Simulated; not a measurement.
# Ag2Ga8Co2Zn2Ca4N4, a composed functional: a self-consistent calculation at fixed positions

Program: an electronic-structure code (development build), plane waves with its own PAW datasets. The cell is a stack of two films. It was generated, and needn't be a real material.

## Input

Lengths are in Å, energies in eV and positions fractional. Keys for the starting density, mixing and convergence are left out.

```yaml
crystal:
  lattice:
    - [8.522851, -0.018748, 0.018728]
    - [-0.872264, -3.721196, -0.000453]
    - [0.027283, -0.004929, 12.458857]
  atoms:
    - { symbol: Ag, position: [0.195158, 0.397967, 0.390222] }
    - { symbol: Ag, position: [0.707114, 0.124288, 0.366466] }
    - { symbol: Ga, position: [0.391026, 0.012972, 0.466699] }
    - { symbol: Ga, position: [0.356681, 0.431193, 0.086289] }
    - { symbol: Ga, position: [0.487648, 0.538098, 0.300496] }
    - { symbol: Ga, position: [0.145048, 0.865021, 0.160873] }
    - { symbol: Ga, position: [0.544207, 0.034845, 0.084357] }
    - { symbol: Ga, position: [0.94952, 0.307088, 0.183597] }
    - { symbol: Co, position: [0.377769, 0.957574, 0.226807] }
    - { symbol: Co, position: [0.119472, 0.343314, 0.023623] }
    - { symbol: Ga, position: [0.749032, 0.673811, 0.137482] }
    - { symbol: Ga, position: [0.945844, 0.775394, 0.377432] }
    - { symbol: Zn, position: [0.579291, 0.648717, 0.733353] }
    - { symbol: Zn, position: [0.732247, 0.730338, 0.947534] }
    - { symbol: Ca, position: [0.203938, 0.981513, 0.665153] }
    - { symbol: Ca, position: [0.359107, 0.035542, 0.868761] }
    - { symbol: Ca, position: [0.81478, 0.29923, 0.601378] }
    - { symbol: Ca, position: [0.975476, 0.323313, 0.816169] }
    - { symbol: "N", position: [0.85909, 0.81312, 0.697647] }
    - { symbol: "N", position: [0.002576, 0.838275, 0.919233] }
    - { symbol: "N", position: [0.153416, 0.471002, 0.552163] }
    - { symbol: "N", position: [0.320762, 0.522096, 0.76091] }
kpoints:
  mp_grid: { grid: [2, 5, 2], shift: [0.0, 0.0, 0.0] }
magnetization:
  spin_polarized: false
scf:
  occupations: { method: cold, width: 0.0224 }
  lower_state_search: "off"
hamiltonian:
  pseudopotentials: { kind: paw }
  xc: { exchange: { pbe: 0.88, b88: 0.12 }, correlation: lyp }
basis:
  ecutwfc: 420
```

## Result

- Free energy: -71159.1307 eV per cell, -3234.5059 eV per atom (its zero depends on the PAW datasets)
- Energy extrapolated to zero smearing: -71159.1309 eV per cell
- Valence electrons: 260
- k-points at the start of the run: 12
- Spin: not polarised

Electrons near each atom are the smooth valence density's integral over a sphere (radii in Å: Ag 1.40, Ga 1.40, Co 1.39, Zn 1.40, Ca 1.40, N 1.02). The spheres may overlap, only waves up to 11 Å⁻¹ are summed, and the values aren't ionic charges.

| Atom | Electrons |
|---|---|
| Ag 1 | 18.20 |
| Ag 2 | 18.06 |
| Ga 3 | 11.82 |
| Ga 4 | 12.56 |
| Ga 5 | 12.24 |
| Ga 6 | 12.49 |
| Ga 7 | 12.34 |
| Ga 8 | 12.21 |
| Co 9 | 17.22 |
| Co 10 | 16.71 |
| Ga 11 | 12.11 |
| Ga 12 | 11.82 |
| Zn 13 | 11.06 |
| Zn 14 | 11.15 |
| Ca 15 | 8.65 |
| Ca 16 | 8.62 |
| Ca 17 | 8.64 |
| Ca 18 | 8.67 |
| N 19 | 4.66 |
| N 20 | 4.58 |
| N 21 | 4.59 |
| N 22 | 4.70 |

Long-wave Fourier components of the smooth valence density, as its integral over the cell times exp(-iG·r), in electrons:

| h k l | d, Å | Re | Im |
|---|---|---|---|
| 0 0 1 | 12.459 | 14.7 | -54.2 |
| 1 0 0 | 8.302 | -2.22 | -20.5 |
| 1 0 1 | 6.923 | -8.18 | 8.55 |
| 1 0 -1 | 6.895 | 10.7 | -11.1 |
| 0 0 2 | 6.229 | -12.7 | -0.99 |
| 1 0 2 | 4.993 | 6.50 | -5.68 |
| 1 0 -2 | 4.972 | 18.2 | -6.06 |
| 0 0 3 | 4.153 | 9.44 | -38.3 |
| 2 0 0 | 4.151 | -11.2 | 5.41 |
| 2 0 1 | 3.943 | 16.4 | -12.1 |
| 2 0 -1 | 3.933 | 8.35 | -6.15 |
| 1 -1 0 | 3.726 | -0.16 | 14.2 |
| 0 1 0 | 3.723 | 2.52 | -3.54 |
| 1 0 3 | 3.721 | -5.49 | 19.8 |

This state isn't known to be the ground state.
